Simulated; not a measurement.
# O7Li2Ta2Sm, a composed functional +U: a self-consistent calculation at fixed positions

Program: an electronic-structure code (development build), plane waves with its own PAW datasets. The cell is disordered. It was generated, and needn't be a real material.

## Input

Lengths are in Å, energies in eV and positions fractional. Keys for the starting density, mixing and convergence are left out.

```yaml
crystal:
  lattice:
    - [5.918699, -1.840643, -0.339643]
    - [-0.284342, 4.870019, -0.600475]
    - [-0.092317, 0.304933, 5.383488]
  atoms:
    - { symbol: O, position: [0.479447, 0.949163, 0.595671] }
    - { symbol: O, position: [0.871918, 0.764199, 0.364274] }
    - { symbol: O, position: [0.634496, 0.463763, 0.364146] }
    - { symbol: Li, position: [0.842807, 0.991128, 0.733113] }
    - { symbol: Li, position: [0.512915, 0.541148, 0.699113] }
    - { symbol: O, position: [0.294799, 0.269474, 0.944025] }
    - { symbol: O, position: [0.246767, 0.997098, 0.710447] }
    - { symbol: O, position: [0.574683, 0.196286, 0.851373] }
    - { symbol: O, position: [0.861858, 0.525879, 0.118925] }
    - { symbol: Ta, position: [0.152061, 0.218961, 0.355887] }
    - { symbol: Ta, position: [0.964826, 0.540005, 0.709342] }
    - { symbol: Sm, position: [0.393917, 0.81081, 0.130261] }
kpoints:
  mp_grid: { grid: [3, 4, 4], shift: [0.5, 0.5, 0.0] }
magnetization:
  spin_polarized: false
scf:
  occupations: { method: cold, width: 0.0887 }
hamiltonian:
  pseudopotentials: { kind: paw }
  xc: { exchange: { rpw86: 0.3, rpbe: 0.7 }, correlation: pbe }
  hubbard:
    projectors: all-electron-ortho-atomic
    sites: [{ species: Sm, l: f, u_eff: 6.36 }]
basis:
  ecutwfc: 420
```

## Result

- Free energy: -32574.7927 eV per cell, -2714.5661 eV per atom (its zero depends on the PAW datasets)
- Energy extrapolated to zero smearing: -32574.7951 eV per cell
- Valence electrons: 90
- k-points at the start of the run: 24
- Spin: not polarised

Electrons near each atom are the smooth valence density's integral over a sphere (radii in Å: O 0.95, Li 1.40, Ta 1.40, Sm 1.40). The spheres may overlap, only waves up to 11 Å⁻¹ are summed, and the values aren't ionic charges.

| Atom | Electrons |
|---|---|
| O 1 | 5.51 |
| O 2 | 5.54 |
| O 3 | 5.48 |
| Li 4 | 3.00 |
| Li 5 | 3.25 |
| O 6 | 5.50 |
| O 7 | 5.55 |
| O 8 | 5.48 |
| O 9 | 5.44 |
| Ta 10 | 10.87 |
| Ta 11 | 10.90 |
| Sm 12 | 13.80 |

Eigenvalues of the Hubbard occupation matrices (for one spin):

- Sm 12 4f: 0.00 0.00 0.00 0.01 0.96 0.97 0.98

Long-wave Fourier components of the smooth valence density, as its integral over the cell times exp(-iG·r), in electrons:

| h k l | d, Å | Re | Im |
|---|---|---|---|
| 1 0 0 | 5.793 | -3.29 | -8.79 |
| 0 0 1 | 5.344 | -1.92 | -0.08 |
| 0 1 0 | 4.594 | -1.50 | 1.15 |
| 1 -1 0 | 4.434 | -6.18 | -13.3 |
| 1 0 -1 | 4.180 | -7.22 | -5.38 |
| 1 0 1 | 3.717 | -8.31 | -4.08 |
| 0 1 -1 | 3.673 | -7.27 | -3.27 |
| 1 -1 1 | 3.426 | -2.60 | -7.70 |
| 1 -1 -1 | 3.399 | -14.5 | 10.1 |
| 0 1 1 | 3.321 | 4.65 | 3.65 |
| 1 1 0 | 3.109 | -16.0 | -14.5 |
| 2 -1 0 | 2.962 | 16.3 | -7.01 |
| 2 0 0 | 2.896 | 4.22 | 10.3 |
| 1 1 -1 | 2.855 | 12.6 | 4.41 |

This state isn't known to be the ground state.
